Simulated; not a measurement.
# AuCrSe2, r2SCAN with spin-orbit coupling: a self-consistent calculation at fixed positions

Program: an electronic-structure code (development build), plane waves with its own PAW datasets. The cell is a known structure type with other elements put in, then strained and with its atoms displaced. It was generated, and needn't be a real material.

## Input

Lengths are in Å, energies in eV and positions fractional. Keys for the starting density, mixing and convergence are left out.

```yaml
crystal:
  lattice:
    - [1.76641, 3.18342, -0.013125]
    - [-1.829866, 3.220056, 0.002824]
    - [-1.841479, 1.073342, 7.268568]
  atoms:
    - { symbol: Au, position: [0.844202, 0.341663, 0.477889] }
    - { symbol: Cr, position: [0.311104, 0.323003, 0.017919], spin: 3, spin_axis: [-0.24311, 0.1417, 0.95959] }
    - { symbol: Se, position: [0.922709, 0.163356, 0.842954] }
    - { symbol: Se, position: [0.713418, 0.584331, 0.194828] }
kpoints:
  mp_grid: { grid: [6, 6, 3], shift: [0.5, 0.0, 0.5] }
magnetization:
  noncollinear: true
  spin_orbit: true
scf:
  occupations: { method: fermi_dirac }
hamiltonian:
  pseudopotentials: { kind: paw_fr }
  xc: r2scan
basis:
  ecutwfc: 500
```

## Result

- Free energy: -27470.5283 eV per cell, -6867.6321 eV per atom (its zero depends on the PAW datasets)
- Energy extrapolated to zero smearing: -27470.5262 eV per cell
- Valence electrons: 65
- k-points at the start of the run: 108
- Spin: spinor wavefunctions
- Total spin moment of the cell: about (-0.7, 0.4, 2.9) μB

Electrons near each atom are the smooth valence density's integral over a sphere (radii in Å: Au 1.40, Cr 1.40, Se 1.40). The spheres may overlap, only waves up to 11 Å⁻¹ are summed, and the values aren't ionic charges. The spin moments are the program's own, under a smooth weight round each atom that overlaps its neighbours', so an atom can show some of a neighbour's spin and they needn't add up to the total.

| Atom | Electrons | Spin moment (x, y, z), μB |
|---|---|---|
| Au 1 | 18.12 | 0.00, 0.00, 0.00 |
| Cr 2 | 13.56 | -0.65, 0.38, 2.57 |
| Se 3 | 15.27 | 0.00, 0.00, 0.02 |
| Se 4 | 15.92 | 0.00, 0.00, 0.02 |

Long-wave Fourier components of the smooth valence density, as its integral over the cell times exp(-iG·r), in electrons:

| h k l | d, Å | Re | Im |
|---|---|---|---|
| 0 0 1 | 7.262 | 8.81 | -5.42 |
| 0 0 2 | 3.631 | 9.10 | 4.87 |
| 1 1 0 | 3.169 | 4.66 | -20.6 |
| 0 1 1 | 3.132 | 13.2 | 13.4 |
| 1 0 0 | 3.073 | 10.3 | 17.0 |
| 1 1 1 | 3.068 | -12.7 | 22.2 |
| 0 1 0 | 3.032 | -14.4 | -22.2 |
| 1 0 -1 | 2.997 | -11.6 | -21.6 |
| 1 1 -1 | 2.764 | -0.71 | -0.17 |
| 0 1 2 | 2.742 | 7.45 | -7.11 |
| 1 0 1 | 2.689 | 0.79 | -1.57 |
| 1 1 2 | 2.576 | -0.09 | 18.3 |
| 0 1 -1 | 2.552 | -7.81 | -15.3 |
| 1 0 -2 | 2.542 | 2.78 | -20.1 |

This state isn't known to be the ground state.
